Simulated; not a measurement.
# Sc6RhGa2Al2O2Cl2, PBE: a self-consistent calculation at fixed positions

Program: an electronic-structure code (development build), plane waves with its own PAW datasets. The cell is a stack of two films. It was generated, and needn't be a real material.

## Input

Lengths are in Å, energies in eV and positions fractional. Keys for the starting density, mixing and convergence are left out.

```yaml
crystal:
  lattice:
    - [3.585443, 0.002886, -0.002134]
    - [0.006281, 7.801531, -0.004121]
    - [-0.005607, -0.004977, 9.427384]
  atoms:
    - { symbol: Sc, position: [0.467968, 0.540448, 0.544254] }
    - { symbol: Sc, position: [0.470105, 0.667949, 0.079399] }
    - { symbol: Sc, position: [0.450134, 0.037189, 0.222017] }
    - { symbol: Sc, position: [0.967929, 0.72555, 0.309052] }
    - { symbol: Sc, position: [0.939927, 0.301299, 0.069362] }
    - { symbol: Sc, position: [0.931402, 0.21359, 0.453945] }
    - { symbol: Rh, position: [0.93643, 0.911878, 0.081944] }
    - { symbol: Ga, position: [0.464091, 0.416047, 0.279277] }
    - { symbol: Ga, position: [0.454465, 0.904852, 0.487465] }
    - { symbol: Al, position: [0.318838, 0.003642, 0.924226] }
    - { symbol: Al, position: [0.810453, 0.982407, 0.689615] }
    - { symbol: O, position: [0.314753, 0.976694, 0.687074] }
    - { symbol: O, position: [0.799455, 0.992864, 0.916586] }
    - { symbol: Cl, position: [0.302925, 0.293753, 0.824252] }
    - { symbol: Cl, position: [0.786502, 0.690649, 0.786684] }
kpoints:
  mp_grid: { grid: [5, 3, 2], shift: [0.5, 0.0, 0.0] }
magnetization:
  spin_polarized: false
scf:
  occupations: { method: fermi_dirac }
  lower_state_search: "off"
hamiltonian:
  pseudopotentials: { kind: paw }
  xc: pbe
basis:
  ecutwfc: 420
```

## Result

- Free energy: -31156.1853 eV per cell, -2077.0790 eV per atom (its zero depends on the PAW datasets)
- Energy extrapolated to zero smearing: -31155.9766 eV per cell
- Valence electrons: 141
- k-points at the start of the run: 16
- Spin: not polarised

Electrons near each atom are the smooth valence density's integral over a sphere (radii in Å: Sc 1.40, Rh 1.40, Ga 1.40, Al 1.40, O 0.95, Cl 1.28). The spheres may overlap, only waves up to 11 Å⁻¹ are summed, and the values aren't ionic charges.

| Atom | Electrons |
|---|---|
| Sc 1 | 9.46 |
| Sc 2 | 9.75 |
| Sc 3 | 10.00 |
| Sc 4 | 9.72 |
| Sc 5 | 9.53 |
| Sc 6 | 9.50 |
| Rh 7 | 17.46 |
| Ga 8 | 12.23 |
| Ga 9 | 12.37 |
| Al 10 | 3.68 |
| Al 11 | 3.26 |
| O 12 | 5.85 |
| O 13 | 6.05 |
| Cl 14 | 6.24 |
| Cl 15 | 6.26 |

Long-wave Fourier components of the smooth valence density, as its integral over the cell times exp(-iG·r), in electrons:

| h k l | d, Å | Re | Im |
|---|---|---|---|
| 0 0 1 | 9.427 | 4.55 | -26.4 |
| 0 1 0 | 7.801 | 17.8 | 9.71 |
| 0 1 -1 | 6.013 | 7.22 | -0.97 |
| 0 1 1 | 6.007 | 8.54 | 4.46 |
| 0 0 2 | 4.714 | 8.51 | -9.41 |
| 0 1 -2 | 4.036 | 0.61 | 8.50 |
| 0 1 2 | 4.033 | 17.5 | -3.10 |
| 0 2 0 | 3.901 | 8.36 | 16.6 |
| 0 2 -1 | 3.606 | -11.7 | 2.42 |
| 0 2 1 | 3.603 | 3.36 | 5.46 |
| 1 0 0 | 3.585 | -9.61 | 2.05 |
| 1 0 -1 | 3.353 | 16.7 | 8.93 |
| 1 0 1 | 3.350 | 19.9 | 10.2 |
| 1 1 0 | 3.260 | 6.74 | -1.57 |

This state isn't known to be the ground state.
